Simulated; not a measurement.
# Co3SmC2, PBE: a self-consistent calculation at fixed positions

Program: an electronic-structure code (development build), plane waves with its own PAW datasets. The cell is a known structure type with other elements put in, then strained and with its atoms displaced. It was generated, and needn't be a real material.

## Input

Lengths are in Å, energies in eV and positions fractional. Keys for the starting density, mixing and convergence are left out.

```yaml
crystal:
  lattice:
    - [2.568195, 4.360955, 0.043098]
    - [-2.607656, 4.383737, -0.011789]
    - [0.032755, 0.010787, 3.0225]
  atoms:
    - { symbol: Co, position: [0.497055, 0.490729, 0.49512] }
    - { symbol: Co, position: [0.492816, 0.004169, 0.489586] }
    - { symbol: Co, position: [0.003241, 0.505588, 0.495401] }
    - { symbol: Sm, position: [0.977938, 0.014392, 0.014747] }
    - { symbol: C, position: [0.337302, 0.331354, 0.008207] }
    - { symbol: C, position: [0.667477, 0.659621, 0.012125] }
kpoints:
  mp_grid: { grid: [4, 4, 6], shift: [0.0, 0.5, 0.5] }
magnetization:
  spin_polarized: false
scf:
  occupations: { method: fermi_dirac }
  lower_state_search: "off"
hamiltonian:
  pseudopotentials: { kind: paw }
  xc: pbe
basis:
  ecutwfc: 420
```

## Result

- Free energy: -24120.2245 eV per cell, -4020.0374 eV per atom (its zero depends on the PAW datasets)
- Energy extrapolated to zero smearing: -24119.8224 eV per cell
- Valence electrons: 75
- k-points at the start of the run: 48
- Spin: not polarised

Electrons near each atom are the smooth valence density's integral over a sphere (radii in Å: Co 1.39, Sm 1.40, C 1.06). The spheres may overlap, only waves up to 11 Å⁻¹ are summed, and the values aren't ionic charges.

| Atom | Electrons |
|---|---|
| Co 1 | 17.26 |
| Co 2 | 17.13 |
| Co 3 | 17.16 |
| Sm 4 | 13.86 |
| C 5 | 3.69 |
| C 6 | 3.64 |

Long-wave Fourier components of the smooth valence density, as its integral over the cell times exp(-iG·r), in electrons:

| h k l | d, Å | Re | Im |
|---|---|---|---|
| 0 1 0 | 4.471 | -6.14 | -1.88 |
| 1 0 0 | 4.436 | -6.20 | 0.45 |
| 1 1 0 | 4.372 | -5.95 | 2.19 |
| 0 0 1 | 3.022 | -24.6 | -2.72 |
| 1 -1 0 | 2.587 | -0.72 | 0.04 |
| 1 2 0 | 2.550 | -0.61 | -2.65 |
| 2 1 0 | 2.530 | -0.78 | 1.82 |
| 1 0 1 | 2.524 | 16.6 | 2.21 |
| 0 1 -1 | 2.521 | 16.6 | 0.47 |
| 1 1 1 | 2.494 | 16.6 | -0.78 |
| 0 1 1 | 2.487 | 16.3 | -0.71 |
| 1 1 -1 | 2.478 | 16.4 | -1.16 |
| 1 0 -1 | 2.472 | 16.1 | 1.68 |
| 0 2 0 | 2.236 | 35.8 | -1.22 |

This state isn't known to be the ground state.
